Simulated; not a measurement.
# W3Al6, a composed functional: a self-consistent calculation at fixed positions

Program: an electronic-structure code (development build), plane waves with its own PAW datasets. The cell is a slab in vacuum. It was generated, and needn't be a real material.

## Input

Lengths are in Å, energies in eV and positions fractional. Keys for the starting density, mixing and convergence are left out.

```yaml
crystal:
  lattice:
    - [4.698638, 0.0, 0.0]
    - [-0.189905, -6.481025, 0.0]
    - [0.0, 0.0, 12.167976]
  atoms:
    - { symbol: W, position: [0.339809, 0.161724, 0.082644] }
    - { symbol: W, position: [0.877135, 0.844052, 0.0902] }
    - { symbol: W, position: [0.095124, 0.510118, 0.235525] }
    - { symbol: Al, position: [0.329839, 0.154372, 0.306948] }
    - { symbol: Al, position: [0.329852, 0.828713, 0.187133] }
    - { symbol: Al, position: [0.63669, 0.494693, 0.13627] }
    - { symbol: Al, position: [0.896851, 0.181449, 0.206943] }
    - { symbol: Al, position: [0.822561, 0.836468, 0.308769] }
    - { symbol: Al, position: [0.100006, 0.465769, 0.023105] }
kpoints:
  mp_grid: { grid: [4, 3, 1], shift: [0.0, 0.0, 0.0] }
magnetization:
  spin_polarized: false
scf:
  occupations: { method: gaussian, width: 0.0156 }
  lower_state_search: "off"
hamiltonian:
  pseudopotentials: { kind: paw }
  xc: { exchange: b88, correlation: vwn5 }
basis:
  ecutwfc: 420
```

## Result

- Free energy: -34835.8136 eV per cell, -3870.6460 eV per atom (its zero depends on the PAW datasets)
- Energy extrapolated to zero smearing: -34835.8128 eV per cell
- Valence electrons: 60
- k-points at the start of the run: 7
- Spin: not polarised

Electrons near each atom are the smooth valence density's integral over a sphere (radii in Å: W 1.40, Al 1.40). The spheres may overlap, only waves up to 11 Å⁻¹ are summed, and the values aren't ionic charges.

| Atom | Electrons |
|---|---|
| W 1 | 12.50 |
| W 2 | 12.47 |
| W 3 | 12.74 |
| Al 4 | 2.15 |
| Al 5 | 2.80 |
| Al 6 | 2.60 |
| Al 7 | 2.81 |
| Al 8 | 2.11 |
| Al 9 | 2.28 |

Long-wave Fourier components of the smooth valence density, as its integral over the cell times exp(-iG·r), in electrons:

| h k l | d, Å | Re | Im |
|---|---|---|---|
| 0 0 1 | 12.168 | 28.5 | -39.9 |
| 0 1 0 | 6.481 | 0.94 | -0.02 |
| 0 0 2 | 6.084 | -5.35 | -25.7 |
| 0 1 1 | 5.720 | 7.17 | 2.49 |
| 0 1 -1 | 5.720 | 5.52 | -3.90 |
| 1 0 0 | 4.697 | 11.5 | -7.71 |
| 0 1 2 | 4.436 | 12.2 | -7.47 |
| 0 1 -2 | 4.436 | 11.5 | 4.37 |
| 1 0 1 | 4.382 | -3.01 | -12.1 |
| 1 0 -1 | 4.382 | 8.64 | 7.14 |
| 0 0 3 | 4.056 | -4.22 | -8.70 |
| 1 -1 0 | 3.857 | 5.36 | -5.41 |
| 1 1 0 | 3.751 | -18.2 | 13.4 |
| 1 0 2 | 3.718 | -8.27 | 0.32 |

This state isn't known to be the ground state.
